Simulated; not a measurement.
# LuZr2Ga, a composed functional: a self-consistent calculation at fixed positions

Program: an electronic-structure code (development build), plane waves with its own PAW datasets. The cell is a known structure type with other elements put in, then strained and with its atoms displaced. It was generated, and needn't be a real material.

## Input

Lengths are in Å, energies in eV and positions fractional. Keys for the starting density, mixing and convergence are left out.

```yaml
crystal:
  lattice:
    - [0.062829, 3.622688, 3.429237]
    - [3.599854, 0.015009, 3.477057]
    - [3.62192, 3.692575, -0.007058]
  atoms:
    - { symbol: Lu, position: [0.518339, 0.490122, 0.491761] }
    - { symbol: Zr, position: [0.235738, 0.263794, 0.243595] }
    - { symbol: Zr, position: [0.757436, 0.749505, 0.752698] }
    - { symbol: Ga, position: [0.011431, 0.975029, 0.995533] }
kpoints:
  mp_grid: { grid: [5, 5, 4], shift: [0.5, 0.5, 0.0] }
magnetization:
  spin_polarized: false
scf:
  occupations: { method: fermi_dirac, width: 0.0137 }
  lower_state_search: "off"
hamiltonian:
  pseudopotentials: { kind: paw }
  xc: { exchange: { rpbe: 0.64, slater: 0.36 }, correlation: pbesol }
basis:
  ecutwfc: 420
```

## Result

- Free energy: -26673.5232 eV per cell, -6668.3808 eV per atom (its zero depends on the PAW datasets)
- Energy extrapolated to zero smearing: -26673.5220 eV per cell
- Valence electrons: 62
- k-points at the start of the run: 51
- Spin: not polarised

Electrons near each atom are the smooth valence density's integral over a sphere (radii in Å: Lu 1.40, Zr 1.40, Ga 1.40). The spheres may overlap, only waves up to 11 Å⁻¹ are summed, and the values aren't ionic charges.

| Atom | Electrons |
|---|---|
| Lu 1 | 23.07 |
| Zr 2 | 10.03 |
| Zr 3 | 10.03 |
| Ga 4 | 11.96 |

Long-wave Fourier components of the smooth valence density, as its integral over the cell times exp(-iG·r), in electrons:

| h k l | d, Å | Re | Im |
|---|---|---|---|
| 0 0 1 | 4.146 | -8.99 | -0.74 |
| 1 1 1 | 4.136 | -10.4 | 1.23 |
| 0 1 0 | 4.116 | -10.3 | 0.42 |
| 1 0 0 | 4.041 | -8.18 | 1.58 |
| 1 0 1 | 3.649 | 14.6 | -2.14 |
| 0 1 1 | 3.579 | 14.3 | 4.44 |
| 1 1 0 | 3.456 | 14.6 | 0.13 |
| 1 1 2 | 2.586 | 33.4 | 1.98 |
| 0 1 -1 | 2.529 | 32.8 | 0.71 |
| 1 -1 0 | 2.525 | 32.3 | -3.98 |
| 1 2 1 | 2.501 | 32.2 | 2.63 |
| 2 1 1 | 2.490 | 32.2 | -1.32 |
| 1 0 -1 | 2.471 | 31.9 | -3.23 |
| 1 0 2 | 2.207 | -7.32 | 0.01 |

This state isn't known to be the ground state.
